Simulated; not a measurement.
# RbFeF3, BLYP: a self-consistent calculation at fixed positions

Program: an electronic-structure code (development build), plane waves with its own PAW datasets. The cell is a known structure type with other elements put in, at an estimated volume. It was generated, and needn't be a real material.

## Input

Lengths are in Å, energies in eV and positions fractional. Keys for the starting density, mixing and convergence are left out.

```yaml
crystal:
  lattice:
    - [4.10137504, 0.0, 0.0]
    - [0.0, 4.10137504, 0.0]
    - [0.0, 0.0, 4.10137504]
  atoms:
    - { symbol: Rb, position: [0.0, 0.0, 0.0] }
    - { symbol: Fe, position: [0.5, 0.5, 0.5] }
    - { symbol: F, position: [0.5, 0.5, 0.0] }
    - { symbol: F, position: [0.0, 0.5, 0.5] }
    - { symbol: F, position: [0.5, 0.0, 0.5] }
kpoints:
  mp_grid: { grid: [5, 5, 5], shift: [0.5, 0.5, 0.5] }
magnetization:
  spin_polarized: false
scf:
  occupations: { method: fermi_dirac, width: 0.0767 }
  lower_state_search: "off"
hamiltonian:
  pseudopotentials: { kind: paw }
  xc: blyp
basis:
  ecutwfc: 420
```

## Result

- Free energy: -10202.4574 eV per cell, -2040.4915 eV per atom (its zero depends on the PAW datasets)
- Energy extrapolated to zero smearing: -10202.4264 eV per cell
- Valence electrons: 46
- k-points at the start of the run: 10
- Spin: not polarised

Electrons near each atom are the smooth valence density's integral over a sphere (radii in Å: Rb 1.40, Fe 1.40, F 0.96). The spheres may overlap, only waves up to 11 Å⁻¹ are summed, and the values aren't ionic charges.

| Atom | Electrons |
|---|---|
| Rb 1 | 7.49 |
| Fe 2 | 15.61 |
| F 3 | 6.71 |
| F 4 | 6.71 |
| F 5 | 6.71 |

Long-wave Fourier components of the smooth valence density, as its integral over the cell times exp(-iG·r), in electrons:

| h k l | d, Å | Re | Im |
|---|---|---|---|
| 0 0 1 | 4.101 | -13.4 | 0.00 |
| 0 1 0 | 4.101 | -13.4 | 0.00 |
| 1 0 0 | 4.101 | -13.4 | 0.00 |
| 0 1 1 | 2.900 | 9.72 | 0.00 |
| 0 1 -1 | 2.900 | 9.72 | 0.00 |
| 1 0 1 | 2.900 | 9.72 | 0.00 |
| 1 0 -1 | 2.900 | 9.72 | 0.00 |
| 1 1 0 | 2.900 | 9.72 | 0.00 |
| 1 -1 0 | 2.900 | 9.72 | 0.00 |
| 1 1 1 | 2.368 | 7.11 | 0.00 |
| 1 1 -1 | 2.368 | 7.11 | 0.00 |
| 1 -1 1 | 2.368 | 7.11 | 0.00 |
| 1 -1 -1 | 2.368 | 7.11 | 0.00 |
| 0 0 2 | 2.051 | 22.9 | 0.00 |

This state isn't known to be the ground state.
